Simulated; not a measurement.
# Si4Te7F, a composed functional: a self-consistent calculation at fixed positions

Program: an electronic-structure code (development build), plane waves with its own PAW datasets. The cell is a crystal's, with a point defect. It was generated, and needn't be a real material.

## Input

Lengths are in Å, energies in eV and positions fractional. Keys for the starting density, mixing and convergence are left out.

```yaml
crystal:
  lattice:
    - [4.095112, 0.08362, -6.398246]
    - [-4.116099, 7.471586, -0.105769]
    - [4.219138, -0.036247, 6.477356]
  atoms:
    - { symbol: Si, position: [0.00935, 0.998463, 0.012813] }
    - { symbol: Si, position: [0.990191, 0.527462, 0.045389] }
    - { symbol: Si, position: [0.513489, 0.026444, 0.483085] }
    - { symbol: Si, position: [0.529665, 0.483187, 0.488331] }
    - { symbol: Te, position: [0.022168, 0.297466, 0.240032] }
    - { symbol: Te, position: [0.011891, 0.810368, 0.284686] }
    - { symbol: Te, position: [0.600024, 0.320408, 0.825412] }
    - { symbol: Te, position: [0.571819, 0.837828, 0.802947] }
    - { symbol: Te, position: [0.471262, 0.156274, 0.198349] }
    - { symbol: F, position: [0.480608, 0.681819, 0.186762] }
    - { symbol: Te, position: [0.98162, 0.14668, 0.685873] }
    - { symbol: Te, position: [0.939075, 0.663193, 0.717804] }
kpoints:
  mp_grid: { grid: [3, 3, 3], shift: [0.5, 0.5, 0.5] }
magnetization:
  spin_polarized: false
scf:
  occupations: { method: fermi_dirac }
  lower_state_search: "off"
hamiltonian:
  pseudopotentials: { kind: paw }
  xc: { exchange: { pbe: 0.65, b88: 0.35 }, correlation: lda }
basis:
  ecutwfc: 420
```

## Result

- Free energy: -52745.6939 eV per cell, -4395.4745 eV per atom (its zero depends on the PAW datasets)
- Energy extrapolated to zero smearing: -52745.5215 eV per cell
- Valence electrons: 135
- k-points at the start of the run: 14
- Spin: not polarised

Electrons near each atom are the smooth valence density's integral over a sphere (radii in Å: Si 1.40, Te 1.40, F 0.96). The spheres may overlap, only waves up to 11 Å⁻¹ are summed, and the values aren't ionic charges.

| Atom | Electrons |
|---|---|
| Si 1 | 3.01 |
| Si 2 | 3.09 |
| Si 3 | 2.82 |
| Si 4 | 2.82 |
| Te 5 | 14.06 |
| Te 6 | 14.03 |
| Te 7 | 14.09 |
| Te 8 | 13.97 |
| Te 9 | 14.04 |
| F 10 | 6.57 |
| Te 11 | 13.96 |
| Te 12 | 14.05 |

Long-wave Fourier components of the smooth valence density, as its integral over the cell times exp(-iG·r), in electrons:

| h k l | d, Å | Re | Im |
|---|---|---|---|
| 0 1 0 | 7.494 | 8.88 | -6.25 |
| 1 0 -1 | 6.436 | 10.7 | 7.31 |
| 0 1 -1 | 6.377 | 5.17 | -0.59 |
| 0 0 1 | 6.375 | 7.54 | 3.53 |
| 1 0 0 | 6.331 | 10.1 | 15.5 |
| 1 -1 0 | 6.239 | -0.60 | -9.07 |
| 1 1 -1 | 4.927 | -8.07 | -3.78 |
| 1 -1 -1 | 4.839 | -1.68 | -3.38 |
| 1 -1 1 | 4.156 | -7.65 | 1.22 |
| 1 1 0 | 4.089 | -5.38 | 1.22 |
| 0 2 -1 | 4.076 | -6.68 | 1.57 |
| 0 1 1 | 4.075 | -7.41 | -5.24 |
| 1 -2 0 | 4.014 | -1.14 | 2.59 |
| 0 2 0 | 3.747 | -39.2 | -3.79 |

This state isn't known to be the ground state.
